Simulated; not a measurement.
# I8C4H8, PBE: a self-consistent calculation at fixed positions

Program: an electronic-structure code (development build), plane waves with its own PAW datasets. The cell is a slab in vacuum. It was generated, and needn't be a real material.

## Input

Lengths are in Å, energies in eV and positions fractional. Keys for the starting density, mixing and convergence are left out.

```yaml
crystal:
  lattice:
    - [6.997719, 0.0, 0.0]
    - [0.780254, -4.295945, 0.0]
    - [0.0, 0.0, 23.724137]
  atoms:
    - { symbol: I, position: [0.37589, 0.868838, 0.090373] }
    - { symbol: I, position: [0.525674, 0.414756, 0.247774] }
    - { symbol: I, position: [0.69834, 0.94997, 0.410713] }
    - { symbol: I, position: [0.858655, 0.494384, 0.580115] }
    - { symbol: I, position: [0.864616, 0.000922, 0.135357] }
    - { symbol: I, position: [0.03434, 0.547249, 0.294059] }
    - { symbol: I, position: [0.19929, 0.096932, 0.455512] }
    - { symbol: I, position: [0.371871, 0.652182, 0.61661] }
    - { symbol: C, position: [0.063237, 0.819085, 0.067057] }
    - { symbol: C, position: [0.246954, 0.330693, 0.230266] }
    - { symbol: C, position: [0.402873, 0.905455, 0.394685] }
    - { symbol: C, position: [0.574924, 0.454503, 0.554961] }
    - { symbol: H, position: [0.042375, 0.898266, 0.03032] }
    - { symbol: H, position: [0.193426, 0.454654, 0.195549] }
    - { symbol: H, position: [0.364626, 0.997494, 0.354472] }
    - { symbol: H, position: [0.527424, 0.536076, 0.514209] }
    - { symbol: H, position: [0.080688, 0.551672, 0.07038] }
    - { symbol: H, position: [0.232908, 0.127598, 0.22794] }
    - { symbol: H, position: [0.410857, 0.651477, 0.389662] }
    - { symbol: H, position: [0.566001, 0.202008, 0.554423] }
kpoints:
  mp_grid: { grid: [3, 4, 1], shift: [0.0, 0.5, 0.0] }
magnetization:
  spin_polarized: false
scf:
  occupations: { method: fermi_dirac }
  lower_state_search: "off"
hamiltonian:
  pseudopotentials: { kind: paw }
  xc: pbe
basis:
  ecutwfc: 420
```

## Result

- Free energy: -61230.2051 eV per cell, -3061.5103 eV per atom (its zero depends on the PAW datasets)
- Energy extrapolated to zero smearing: -61230.2051 eV per cell
- Valence electrons: 160
- k-points at the start of the run: 6
- Spin: not polarised

Electrons near each atom are the smooth valence density's integral over a sphere (radii in Å: I 1.40, C 1.06, H 0.66). The spheres may overlap, only waves up to 11 Å⁻¹ are summed, and the values aren't ionic charges.

| Atom | Electrons |
|---|---|
| I 1 | 15.03 |
| I 2 | 15.14 |
| I 3 | 15.11 |
| I 4 | 15.13 |
| I 5 | 15.06 |
| I 6 | 15.08 |
| I 7 | 15.13 |
| I 8 | 15.14 |
| C 9 | 4.14 |
| C 10 | 4.44 |
| C 11 | 4.23 |
| C 12 | 4.21 |
| H 13 | 1.08 |
| H 14 | 0.97 |
| H 15 | 0.92 |
| H 16 | 0.90 |
| H 17 | 0.79 |
| H 18 | 1.14 |
| H 19 | 0.85 |
| H 20 | 0.84 |

Long-wave Fourier components of the smooth valence density, as its integral over the cell times exp(-iG·r), in electrons:

| h k l | d, Å | Re | Im |
|---|---|---|---|
| 0 0 1 | 23.724 | -40.5 | -59.1 |
| 0 0 2 | 11.862 | 10.1 | -33.0 |
| 0 0 3 | 7.908 | -5.46 | 2.53 |
| 1 0 0 | 6.885 | -5.81 | -7.63 |
| 1 0 1 | 6.612 | 3.23 | -6.56 |
| 1 0 -1 | 6.612 | 5.97 | -0.29 |
| 1 0 2 | 5.955 | -0.72 | 1.83 |
| 1 0 -2 | 5.955 | 2.29 | -5.09 |
| 0 0 4 | 5.931 | -24.6 | -16.3 |
| 1 0 3 | 5.193 | -8.15 | -8.41 |
| 1 0 -3 | 5.193 | 1.67 | -5.48 |
| 0 0 5 | 4.745 | 7.23 | -25.7 |
| 1 0 4 | 4.494 | 2.12 | -20.8 |
| 1 0 -4 | 4.494 | 2.65 | -2.38 |

This state isn't known to be the ground state.
